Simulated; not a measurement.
# F9Co3Cs3, a composed functional: a self-consistent calculation at fixed positions

Program: an electronic-structure code (development build), plane waves with its own PAW datasets. The cell is disordered. It was generated, and needn't be a real material.

## Input

Lengths are in Å, energies in eV and positions fractional. Keys for the starting density, mixing and convergence are left out.

```yaml
crystal:
  lattice:
    - [7.064551, 1.151925, 1.006652]
    - [1.68007, 7.006429, 0.542903]
    - [-0.520841, -0.858601, 5.275983]
  atoms:
    - { symbol: F, position: [0.092521, 0.80467, 0.77516] }
    - { symbol: F, position: [0.688661, 0.677803, 0.632076] }
    - { symbol: F, position: [0.738508, 0.100596, 0.753846] }
    - { symbol: F, position: [0.900133, 0.315826, 0.857295] }
    - { symbol: F, position: [0.870125, 0.346158, 0.197285] }
    - { symbol: F, position: [0.782803, 0.203195, 0.021018] }
    - { symbol: Co, position: [0.02648, 0.527457, 0.886916] }
    - { symbol: Cs, position: [0.739428, 0.90159, 0.269595] }
    - { symbol: F, position: [0.381663, 0.394294, 0.862013] }
    - { symbol: F, position: [0.90587, 0.490183, 0.551704] }
    - { symbol: F, position: [0.827742, 0.790886, 0.755898] }
    - { symbol: Co, position: [0.51961, 0.586112, 0.856768] }
    - { symbol: Co, position: [0.739035, 0.317354, 0.531879] }
    - { symbol: Cs, position: [0.304089, 0.052685, 0.799356] }
    - { symbol: Cs, position: [0.282369, 0.472199, 0.374216] }
kpoints:
  mp_grid: { grid: [3, 3, 4], shift: [0.5, 0.0, 0.5] }
magnetization:
  spin_polarized: false
scf:
  occupations: { method: gaussian, width: 0.1062 }
  lower_state_search: "off"
hamiltonian:
  pseudopotentials: { kind: paw }
  xc: { exchange: { slater: 0.86, pbe: 0.14 }, correlation: pbesol }
basis:
  ecutwfc: 420
```

## Result

- Free energy: -38689.7970 eV per cell, -2579.3198 eV per atom (its zero depends on the PAW datasets)
- Energy extrapolated to zero smearing: -38689.7011 eV per cell
- Valence electrons: 141
- k-points at the start of the run: 18
- Spin: not polarised

Electrons near each atom are the smooth valence density's integral over a sphere (radii in Å: F 0.96, Co 1.39, Cs 1.40). The spheres may overlap, only waves up to 11 Å⁻¹ are summed, and the values aren't ionic charges.

| Atom | Electrons |
|---|---|
| F 1 | 6.57 |
| F 2 | 6.71 |
| F 3 | 6.61 |
| F 4 | 6.72 |
| F 5 | 6.62 |
| F 6 | 6.66 |
| Co 7 | 16.30 |
| Cs 8 | 6.70 |
| F 9 | 6.63 |
| F 10 | 6.72 |
| F 11 | 6.65 |
| Co 12 | 16.29 |
| Co 13 | 16.43 |
| Cs 14 | 6.69 |
| Cs 15 | 6.70 |

Long-wave Fourier components of the smooth valence density, as its integral over the cell times exp(-iG·r), in electrons:

| h k l | d, Å | Re | Im |
|---|---|---|---|
| 1 0 0 | 6.636 | 12.4 | 38.2 |
| 0 1 0 | 6.598 | -40.3 | -10.6 |
| 1 1 0 | 6.021 | 8.88 | -3.78 |
| 0 0 1 | 5.331 | 10.6 | 49.8 |
| 0 1 -1 | 4.414 | 7.45 | 17.2 |
| 1 0 1 | 4.289 | -1.06 | -12.7 |
| 1 1 -1 | 4.100 | -2.50 | 2.52 |
| 1 0 -1 | 4.035 | 8.20 | -14.6 |
| 1 -1 0 | 3.960 | -18.4 | 3.88 |
| 0 1 1 | 3.923 | -15.5 | -10.6 |
| 1 1 1 | 3.891 | 0.00 | 6.05 |
| 2 1 0 | 3.590 | -6.82 | 16.3 |
| 1 2 0 | 3.572 | -6.44 | -8.73 |
| 1 -1 1 | 3.360 | 10.8 | 17.7 |

This state isn't known to be the ground state.
